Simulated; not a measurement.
# Ti3O12Ca4, PBE +U: a self-consistent calculation at fixed positions

Program: an electronic-structure code (development build), plane waves with its own PAW datasets. The cell is a crystal's, with a point defect. It was generated, and needn't be a real material.

## Input

Lengths are in Å, energies in eV and positions fractional. Keys for the starting density, mixing and convergence are left out.

```yaml
crystal:
  lattice:
    - [3.87233935, 3.87233935, 0.0]
    - [-3.87233935, 3.87233935, 0.0]
    - [0.0, 0.0, 7.74467871]
  atoms:
    - { symbol: Ti, position: [0.0, 0.0, 0.5] }
    - { symbol: Ti, position: [0.492191996, 0.492191996, 0.0] }
    - { symbol: Ti, position: [0.5, 0.5, 0.5] }
    - { symbol: O, position: [0.247394025, 0.752605975, 0.0] }
    - { symbol: O, position: [0.25, 0.75, 0.5] }
    - { symbol: O, position: [0.752605975, 0.247394025, 0.0] }
    - { symbol: O, position: [0.75, 0.25, 0.5] }
    - { symbol: O, position: [0.247394025, 0.247394025, 0.0] }
    - { symbol: O, position: [0.25, 0.25, 0.5] }
    - { symbol: O, position: [0.752605975, 0.752605975, 0.0], spin: 1.0 }
    - { symbol: O, position: [0.75, 0.75, 0.5] }
    - { symbol: O, position: [0.0, 0.0, 0.247394025] }
    - { symbol: O, position: [0.0, 0.0, 0.752605975] }
    - { symbol: O, position: [0.5, 0.5, 0.25] }
    - { symbol: O, position: [0.5, 0.5, 0.75] }
    - { symbol: Ca, position: [0.5, 0.0, 0.25] }
    - { symbol: Ca, position: [0.5, 0.0, 0.75] }
    - { symbol: Ca, position: [0.0, 0.5, 0.25] }
    - { symbol: Ca, position: [0.0, 0.5, 0.75] }
kpoints:
  mp_grid: { grid: [4, 4, 3], shift: [0.0, 0.0, 0.5] }
magnetization:
  spin_polarized: true
scf:
  occupations: { method: gaussian, width: 0.0815 }
hamiltonian:
  pseudopotentials: { kind: paw }
  xc: pbe
  hubbard:
    projectors: all-electron-ortho-atomic
    sites: [{ species: O, l: p, u_eff: 7.44 }]
basis:
  ecutwfc: 420
total_charge: -3
```

## Result

- Free energy: -21536.9577 eV per cell, -1133.5241 eV per atom (its zero depends on the PAW datasets)
- Energy extrapolated to zero smearing: -21536.9577 eV per cell
- Valence electrons: 151
- k-points at the start of the run: 14
- Spin: collinear
- Total spin moment of the cell: about 1.0 μB

Electrons near each atom are the smooth valence density's integral over a sphere (radii in Å: Ti 1.40, O 0.95, Ca 1.40). The spheres may overlap, only waves up to 11 Å⁻¹ are summed, and the values aren't ionic charges. The spin moments are the program's own, from other spheres that don't overlap.

| Atom | Electrons | Spin moment, μB |
|---|---|---|
| Ti 1 | 12.17 | 0.00 |
| Ti 2 | 12.14 | -0.08 |
| Ti 3 | 12.19 | 0.00 |
| O 4 | 5.72 | 0.03 |
| O 5 | 5.88 | 0.00 |
| O 6 | 5.72 | 0.03 |
| O 7 | 5.88 | 0.00 |
| O 8 | 5.70 | 0.18 |
| O 9 | 5.88 | 0.00 |
| O 10 | 5.52 | 0.75 |
| O 11 | 5.89 | 0.00 |
| O 12 | 5.71 | 0.01 |
| O 13 | 5.71 | 0.01 |
| O 14 | 5.88 | 0.00 |
| O 15 | 5.88 | 0.00 |
| Ca 16 | 8.35 | 0.00 |
| Ca 17 | 8.35 | 0.00 |
| Ca 18 | 8.35 | 0.00 |
| Ca 19 | 8.35 | 0.00 |

Long-wave Fourier components of the smooth valence density, as its integral over the cell times exp(-iG·r), in electrons:

| h k l | d, Å | Re | Im |
|---|---|---|---|
| 0 0 1 | 7.745 | -10.2 | 0.00 |
| 0 1 0 | 5.476 | -9.13 | -0.64 |
| 1 0 0 | 5.476 | -9.13 | -0.64 |
| 0 1 1 | 4.471 | -8.44 | -0.63 |
| 0 1 -1 | 4.471 | -8.44 | -0.63 |
| 1 0 1 | 4.471 | -8.44 | -0.63 |
| 1 0 -1 | 4.471 | -8.44 | -0.63 |
| 0 0 2 | 3.872 | 19.3 | 0.00 |
| 1 1 0 | 3.872 | 19.8 | 0.82 |
| 1 -1 0 | 3.872 | 19.3 | 0.00 |
| 1 1 1 | 3.463 | -7.46 | 0.76 |
| 1 1 -1 | 3.463 | -7.46 | 0.76 |
| 1 -1 1 | 3.463 | -7.95 | 0.00 |
| 1 -1 -1 | 3.463 | -7.95 | 0.00 |

This state isn't known to be the ground state.
